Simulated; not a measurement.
# Rb2CdC2, r2SCANh: a self-consistent calculation at fixed positions

Program: an electronic-structure code (development build), plane waves with its own PAW datasets. The cell is a known structure type with other elements put in, at an estimated volume. It was generated, and needn't be a real material.

## Input

Lengths are in Å, energies in eV and positions fractional. Keys for the starting density, mixing and convergence are left out.

```yaml
crystal:
  lattice:
    - [-3.319739, 3.319739, 3.320474]
    - [3.319739, -3.319739, 3.320474]
    - [3.319739, 3.319739, -3.320474]
  atoms:
    - { symbol: Rb, position: [0.75, 0.25, 0.5] }
    - { symbol: Rb, position: [0.25, 0.75, 0.5] }
    - { symbol: Cd, position: [0.5, 0.5, 0.0] }
    - { symbol: C, position: [0.89724, 0.89724, 0.0] }
    - { symbol: C, position: [0.10276, 0.10276, 0.0] }
kpoints:
  mp_grid: { grid: [2, 2, 2], shift: [0, 0, 0] }
magnetization:
  spin_polarized: false
scf:
  occupations: { method: fermi_dirac }
hamiltonian:
  pseudopotentials: { kind: paw }
  xc: r2scanh
basis:
  ecutwfc: 500
```

## Result

The hybrid ran on the mesh above. Its free energy and density were then corrected to a 4×4×4 mesh, by adding the change that an r2SCAN run showed between the two meshes.

- Free energy: -15323.3089 eV per cell, -3064.6618 eV per atom (its zero depends on the PAW datasets)
- Valence electrons: 46
- k-points at the start of the run: 4
- Spin: not polarised

Electrons near each atom are the smooth valence density's integral over a sphere (radii in Å: Rb 1.40, Cd 1.40, C 1.06). The spheres may overlap, only waves up to 11 Å⁻¹ are summed, and the values aren't ionic charges.

| Atom | Electrons |
|---|---|
| Rb 1 | 7.46 |
| Rb 2 | 7.46 |
| Cd 3 | 18.70 |
| C 4 | 3.88 |
| C 5 | 3.88 |

Long-wave Fourier components of the smooth valence density, as its integral over the cell times exp(-iG·r), in electrons:

| h k l | d, Å | Re | Im |
|---|---|---|---|
| 0 1 0 | 4.695 | -11.4 | 0.00 |
| 0 1 -1 | 4.695 | -11.4 | 0.00 |
| 1 0 0 | 4.695 | -11.4 | 0.00 |
| 1 0 -1 | 4.695 | -11.4 | 0.00 |
| 1 -1 0 | 4.695 | 11.1 | 0.00 |
| 0 0 1 | 4.695 | 11.1 | 0.00 |
| 1 1 -1 | 3.321 | 6.38 | 0.00 |
| 1 -1 1 | 3.320 | 28.9 | 0.00 |
| 1 -1 -1 | 3.320 | 28.9 | 0.00 |
| 0 2 -1 | 2.711 | 20.8 | 0.00 |
| 1 1 0 | 2.711 | 20.8 | 0.00 |
| 1 1 -2 | 2.711 | 20.8 | 0.00 |
| 2 0 -1 | 2.711 | 20.8 | 0.00 |
| 0 1 1 | 2.711 | -9.37 | 0.00 |

This state isn't known to be the ground state.
